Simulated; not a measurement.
# Zn4Pd2O8, PBE: a self-consistent calculation at fixed positions

Program: an electronic-structure code (development build), plane waves with its own PAW datasets. The cell is strained, with displaced atoms. It was generated, and needn't be a real material.

## Input

Lengths are in Å, energies in eV and positions fractional. Keys for the starting density, mixing and convergence are left out.

```yaml
crystal:
  lattice:
    - [-0.112572, 4.500191, 4.265741]
    - [3.885296, 0.119264, 4.033906]
    - [3.996143, 4.379202, 0.008417]
  atoms:
    - { symbol: Zn, position: [0.494941, 0.514668, 0.513528] }
    - { symbol: Zn, position: [0.01174, 0.494268, 0.505219] }
    - { symbol: Zn, position: [0.50201, 0.468773, 0.008449] }
    - { symbol: Zn, position: [0.493546, 0.006908, 0.507929] }
    - { symbol: Pd, position: [0.890295, 0.866933, 0.887048] }
    - { symbol: Pd, position: [0.126528, 0.127907, 0.100081] }
    - { symbol: O, position: [0.218129, 0.26414, 0.264499] }
    - { symbol: O, position: [0.25748, 0.756769, 0.760963] }
    - { symbol: O, position: [0.253014, 0.249033, 0.743803] }
    - { symbol: O, position: [0.741542, 0.256605, 0.753018] }
    - { symbol: O, position: [0.747152, 0.227601, 0.271354] }
    - { symbol: O, position: [0.746308, 0.75848, 0.752668] }
    - { symbol: O, position: [0.248794, 0.750187, 0.261065] }
    - { symbol: O, position: [0.738107, 0.746433, 0.2613] }
kpoints:
  mp_grid: { grid: [4, 4, 4], shift: [0.5, 0.5, 0.0] }
magnetization:
  spin_polarized: false
scf:
  occupations: { method: fermi_dirac }
  lower_state_search: "off"
hamiltonian:
  pseudopotentials: { kind: paw }
  xc: pbe
basis:
  ecutwfc: 420
```

## Result

- Free energy: -31746.9342 eV per cell, -2267.6382 eV per atom (its zero depends on the PAW datasets)
- Energy extrapolated to zero smearing: -31746.8141 eV per cell
- Valence electrons: 132
- k-points at the start of the run: 32
- Spin: not polarised

Electrons near each atom are the smooth valence density's integral over a sphere (radii in Å: Zn 1.40, Pd 1.40, O 0.95). The spheres may overlap, only waves up to 11 Å⁻¹ are summed, and the values aren't ionic charges.

| Atom | Electrons |
|---|---|
| Zn 1 | 11.83 |
| Zn 2 | 11.87 |
| Zn 3 | 11.75 |
| Zn 4 | 11.99 |
| Pd 5 | 18.42 |
| Pd 6 | 18.64 |
| O 7 | 5.72 |
| O 8 | 5.76 |
| O 9 | 5.87 |
| O 10 | 5.77 |
| O 11 | 5.68 |
| O 12 | 5.66 |
| O 13 | 5.75 |
| O 14 | 5.75 |

Long-wave Fourier components of the smooth valence density, as its integral over the cell times exp(-iG·r), in electrons:

| h k l | d, Å | Re | Im |
|---|---|---|---|
| 1 0 0 | 4.988 | 1.33 | -2.36 |
| 0 0 1 | 4.811 | 1.27 | 2.12 |
| 1 1 1 | 4.800 | 2.48 | 1.43 |
| 0 1 0 | 4.631 | 0.51 | -1.43 |
| 1 0 1 | 4.375 | 4.50 | -0.53 |
| 1 1 0 | 4.136 | 0.06 | 1.16 |
| 0 1 1 | 3.993 | 2.22 | -0.85 |
| 2 1 1 | 3.094 | -23.0 | -2.26 |
| 1 0 -1 | 2.955 | 22.2 | 0.57 |
| 1 1 2 | 2.952 | -21.8 | 1.13 |
| 1 -1 0 | 2.946 | 22.0 | -0.22 |
| 0 1 -1 | 2.924 | 22.2 | -1.43 |
| 1 2 1 | 2.797 | -21.0 | -6.83 |
| 2 0 1 | 2.657 | -28.1 | 1.32 |

This state isn't known to be the ground state.
